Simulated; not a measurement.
# SeBi2Rh2, RPBE +U: a self-consistent calculation at fixed positions

Program: an electronic-structure code (development build), plane waves with its own PAW datasets. The cell is a known structure type with other elements put in, at an estimated volume. It was generated, and needn't be a real material.

## Input

Lengths are in Å, energies in eV and positions fractional. Keys for the starting density, mixing and convergence are left out.

```yaml
crystal:
  lattice:
    - [0.0, 4.043305, 0.0]
    - [4.043305, 0.0, 0.0]
    - [2.021653, 2.021653, -6.345526]
  atoms:
    - { symbol: Se, position: [0.0, 0.0, 0.0] }
    - { symbol: Bi, position: [0.353, 0.353, 0.294] }
    - { symbol: Bi, position: [0.647, 0.647, 0.706] }
    - { symbol: Rh, position: [0.5, 0.0, 0.0] }
    - { symbol: Rh, position: [0.0, 0.5, 0.0] }
kpoints:
  mp_grid: { grid: [5, 5, 3], shift: [0.0, 0.0, 0.5] }
magnetization:
  spin_polarized: false
scf:
  occupations: { method: methfessel_paxton, width: 0.055 }
  lower_state_search: "off"
hamiltonian:
  pseudopotentials: { kind: paw }
  xc: rpbe
  hubbard:
    projectors: all-electron-ortho-atomic
    sites: [{ species: Rh, l: d, u_eff: 2.81 }]
basis:
  ecutwfc: 420
```

## Result

- Free energy: -43110.1060 eV per cell, -8622.0212 eV per atom (its zero depends on the PAW datasets)
- Energy extrapolated to zero smearing: -43110.1056 eV per cell
- Valence electrons: 80
- k-points at the start of the run: 24
- Spin: not polarised

Electrons near each atom are the smooth valence density's integral over a sphere (radii in Å: Se 1.40, Bi 1.40, Rh 1.40). The spheres may overlap, only waves up to 11 Å⁻¹ are summed, and the values aren't ionic charges.

| Atom | Electrons |
|---|---|
| Se 1 | 17.64 |
| Bi 2 | 12.88 |
| Bi 3 | 12.88 |
| Rh 4 | 17.60 |
| Rh 5 | 17.60 |

Eigenvalues of the Hubbard occupation matrices (for one spin):

- Rh 4 4d: 0.74 0.84 0.89 0.91 0.96
- Rh 5 4d: 0.74 0.84 0.89 0.91 0.96

Long-wave Fourier components of the smooth valence density, as its integral over the cell times exp(-iG·r), in electrons:

| h k l | d, Å | Re | Im |
|---|---|---|---|
| 0 0 1 | 6.346 | 37.9 | 0.00 |
| 0 1 0 | 3.853 | 0.46 | 0.00 |
| 0 1 1 | 3.853 | 0.46 | 0.00 |
| 1 0 0 | 3.853 | 0.46 | 0.00 |
| 1 0 1 | 3.853 | 0.46 | 0.00 |
| 0 0 2 | 3.173 | 19.6 | 0.00 |
| 0 1 2 | 2.923 | 24.9 | 0.00 |
| 0 1 -1 | 2.923 | 24.9 | 0.00 |
| 1 0 2 | 2.923 | 24.9 | 0.00 |
| 1 0 -1 | 2.923 | 24.9 | 0.00 |
| 1 1 1 | 2.859 | 4.54 | 0.00 |
| 1 -1 0 | 2.859 | 4.55 | 0.00 |
| 1 1 0 | 2.607 | -12.8 | 0.00 |
| 1 1 2 | 2.607 | -12.8 | 0.00 |

This state isn't known to be the ground state.
